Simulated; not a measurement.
# Tm2RuRb, PBE: a self-consistent calculation at fixed positions

Program: an electronic-structure code (development build), plane waves with its own PAW datasets. The cell is a known structure type with other elements put in, then strained and with its atoms displaced. It was generated, and needn't be a real material.

## Input

Lengths are in Å, energies in eV and positions fractional. Keys for the starting density, mixing and convergence are left out.

```yaml
crystal:
  lattice:
    - [3.636723, 0.004209, 0.155416]
    - [0.004209, 3.763035, 0.018306]
    - [0.33847, 0.039867, 7.737333]
  atoms:
    - { symbol: Tm, position: [0.521385, 0.476018, 0.218638] }
    - { symbol: Tm, position: [0.500839, 0.500079, 0.776595] }
    - { symbol: Ru, position: [0.995702, 0.005463, 0.986176] }
    - { symbol: Rb, position: [0.983916, 0.012378, 0.501937] }
kpoints:
  mp_grid: { grid: [5, 5, 3], shift: [0.0, 0.5, 0.5] }
magnetization:
  spin_polarized: false
scf:
  occupations: { method: fermi_dirac }
  lower_state_search: "off"
hamiltonian:
  pseudopotentials: { kind: paw }
  xc: pbe
basis:
  ecutwfc: 420
```

## Result

- Free energy: -34966.6254 eV per cell, -8741.6564 eV per atom (its zero depends on the PAW datasets)
- Energy extrapolated to zero smearing: -34966.2393 eV per cell
- Valence electrons: 71
- k-points at the start of the run: 38
- Spin: not polarised

Electrons near each atom are the smooth valence density's integral over a sphere (radii in Å: Tm 1.40, Ru 1.40, Rb 1.40). The spheres may overlap, only waves up to 11 Å⁻¹ are summed, and the values aren't ionic charges.

| Atom | Electrons |
|---|---|
| Tm 1 | 20.93 |
| Tm 2 | 20.96 |
| Ru 3 | 14.86 |
| Rb 4 | 7.60 |

Long-wave Fourier components of the smooth valence density, as its integral over the cell times exp(-iG·r), in electrons:

| h k l | d, Å | Re | Im |
|---|---|---|---|
| 0 0 1 | 7.715 | 14.8 | 1.51 |
| 0 0 2 | 3.858 | -16.4 | 0.90 |
| 0 1 0 | 3.763 | -18.4 | -3.45 |
| 1 0 0 | 3.627 | -18.3 | 3.23 |
| 1 0 1 | 3.397 | 2.02 | 1.03 |
| 0 1 1 | 3.395 | -2.49 | 0.20 |
| 0 1 -1 | 3.369 | 2.39 | -1.22 |
| 1 0 -1 | 3.178 | -2.14 | -0.42 |
| 1 0 2 | 2.764 | 41.0 | 0.91 |
| 0 1 2 | 2.707 | 38.8 | 3.66 |
| 0 1 -2 | 2.680 | 40.1 | -0.69 |
| 1 1 0 | 2.613 | 40.8 | 0.17 |
| 1 -1 0 | 2.609 | 40.1 | -3.02 |
| 0 0 3 | 2.572 | -10.4 | 1.54 |

This state isn't known to be the ground state.
